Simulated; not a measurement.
# SiTe, PBE: a self-consistent calculation at fixed positions

Program: an electronic-structure code (development build), plane waves with its own PAW datasets. The cell is a known structure type with other elements put in, then strained and with its atoms displaced. It was generated, and needn't be a real material.

## Input

Lengths are in Å, energies in eV and positions fractional. Keys for the starting density, mixing and convergence are left out.

```yaml
crystal:
  lattice:
    - [-0.055924, 2.906938, 2.875687]
    - [2.815733, -0.038894, 2.858657]
    - [2.846762, 2.920937, -0.069924]
  atoms:
    - { symbol: Si, position: [0.951542, 0.98923, 0.035742], spin: 0.5 }
    - { symbol: Te, position: [0.259081, 0.271743, 0.257328], spin: 0.5 }
kpoints:
  mp_grid: { grid: [5, 5, 5], shift: [0.5, 0.5, 0.5] }
magnetization:
  spin_polarized: true
scf:
  occupations: { method: fermi_dirac, width: 0.0594 }
hamiltonian:
  pseudopotentials: { kind: paw }
  xc: pbe
basis:
  ecutwfc: 420
total_charge: 1.0
```

## Result

- Free energy: -7623.3149 eV per cell, -3811.6574 eV per atom (its zero depends on the PAW datasets)
- Energy extrapolated to zero smearing: -7623.3083 eV per cell
- Valence electrons: 19
- k-points at the start of the run: 63
- Spin: collinear, with every site's spin moment under 0.01 μB

Electrons near each atom are the smooth valence density's integral over a sphere (radii in Å: Si 1.40, Te 1.40). The spheres may overlap, only waves up to 11 Å⁻¹ are summed, and the values aren't ionic charges.

| Atom | Electrons |
|---|---|
| Si 1 | 3.26 |
| Te 2 | 14.11 |

Long-wave Fourier components of the smooth valence density, as its integral over the cell times exp(-iG·r), in electrons:

| h k l | d, Å | Re | Im |
|---|---|---|---|
| 0 0 1 | 3.390 | 0.84 | -10.5 |
| 1 0 0 | 3.369 | 0.69 | -9.82 |
| 0 1 0 | 3.341 | -0.07 | -9.99 |
| 1 1 1 | 3.282 | 3.67 | 9.98 |
| 1 0 1 | 2.933 | -8.17 | 1.03 |
| 1 1 0 | 2.901 | -8.05 | 2.09 |
| 0 1 1 | 2.858 | -7.94 | 1.49 |
| 0 1 -1 | 2.082 | 6.43 | -0.54 |
| 1 0 -1 | 2.067 | 6.38 | -0.02 |
| 1 -1 0 | 2.056 | 6.27 | 0.51 |
| 2 1 1 | 2.044 | 5.95 | -1.75 |
| 1 1 2 | 2.038 | 6.03 | -1.74 |
| 1 2 1 | 2.006 | 5.65 | -2.18 |
| 1 0 2 | 1.772 | 0.62 | 4.97 |

This state isn't known to be the ground state.
